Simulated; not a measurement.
# Ni4N2, revPBE with spin-orbit coupling: a self-consistent calculation at fixed positions

Program: an electronic-structure code (development build), plane waves with its own PAW datasets. The cell is a known structure type with other elements put in, at an estimated volume. It was generated, and needn't be a real material.

## Input

Lengths are in Å, energies in eV and positions fractional. Keys for the starting density, mixing and convergence are left out.

```yaml
crystal:
  lattice:
    - [1.774288, 3.073153, 0.0]
    - [-1.774288, 3.073153, 0.0]
    - [0.0, 0.0, 4.339886]
  atoms:
    - { symbol: Ni, position: [0.0, 0.0, 0.0], spin: 2, spin_axis: [0.22361, 0.3873, 0.89443] }
    - { symbol: Ni, position: [0.0, 0.0, 0.5], spin: 2, spin_axis: [0.22361, 0.3873, -0.89443] }
    - { symbol: "N", position: [0.3333, 0.3334, 0.25] }
    - { symbol: "N", position: [0.6666, 0.6667, 0.75] }
    - { symbol: Ni, position: [0.3333, 0.3334, 0.75], spin: 2, spin_axis: [0.22361, 0.3873, 0.89443] }
    - { symbol: Ni, position: [0.6666, 0.6667, 0.25], spin: 2, spin_axis: [0.22361, 0.3873, -0.89443] }
kpoints:
  mp_grid: { grid: [6, 6, 4], shift: [0.0, 0.0, 0.0] }
magnetization:
  noncollinear: true
  spin_orbit: true
scf:
  occupations: { method: cold, width: 0.0463 }
hamiltonian:
  pseudopotentials: { kind: paw_fr }
  xc: revpbe
basis:
  ecutwfc: 420
```

## Result

- Free energy: -24137.2240 eV per cell, -4022.8707 eV per atom (its zero depends on the PAW datasets)
- Energy extrapolated to zero smearing: -24137.2243 eV per cell
- Valence electrons: 82
- k-points at the start of the run: 144
- Spin: spinor wavefunctions
- Total spin moment of the cell: about (1.1, 1.9, 0.0) μB

Electrons near each atom are the smooth valence density's integral over a sphere (radii in Å: Ni 1.38, N 1.02). The spheres may overlap, only waves up to 11 Å⁻¹ are summed, and the values aren't ionic charges. The spin moments are the program's own, under a smooth weight round each atom that overlaps its neighbours', so an atom can show some of a neighbour's spin and they needn't add up to the total.

| Atom | Electrons | Spin moment (x, y, z), μB |
|---|---|---|
| Ni 1 | 18.48 | 0.28, 0.49, 0.00 |
| Ni 2 | 18.48 | 0.28, 0.49, 0.00 |
| N 3 | 4.84 | 0.09, 0.15, 0.00 |
| N 4 | 4.84 | 0.09, 0.15, 0.00 |
| Ni 5 | 18.52 | 0.23, 0.41, 0.00 |
| Ni 6 | 18.52 | 0.23, 0.41, 0.00 |

Long-wave Fourier components of the smooth valence density, as its integral over the cell times exp(-iG·r), in electrons:

| h k l | d, Å | Re | Im |
|---|---|---|---|
| 0 1 0 | 3.073 | 10.4 | 0.01 |
| 1 0 0 | 3.073 | 10.4 | -0.01 |
| 1 1 0 | 3.073 | 10.5 | 0.00 |
| 0 1 1 | 2.508 | 16.5 | -0.01 |
| 0 1 -1 | 2.508 | -16.5 | 0.01 |
| 1 0 1 | 2.508 | 16.5 | 0.01 |
| 1 0 -1 | 2.508 | -16.5 | -0.01 |
| 1 1 1 | 2.508 | -16.5 | 0.00 |
| 1 1 -1 | 2.508 | 16.5 | 0.00 |
| 0 0 2 | 2.170 | -4.56 | 0.00 |
| 1 -1 0 | 1.774 | 40.9 | 0.01 |
| 1 2 0 | 1.774 | 40.9 | -0.01 |
| 2 1 0 | 1.774 | 40.9 | 0.01 |
| 0 1 2 | 1.773 | 29.8 | 0.00 |

This state isn't known to be the ground state.
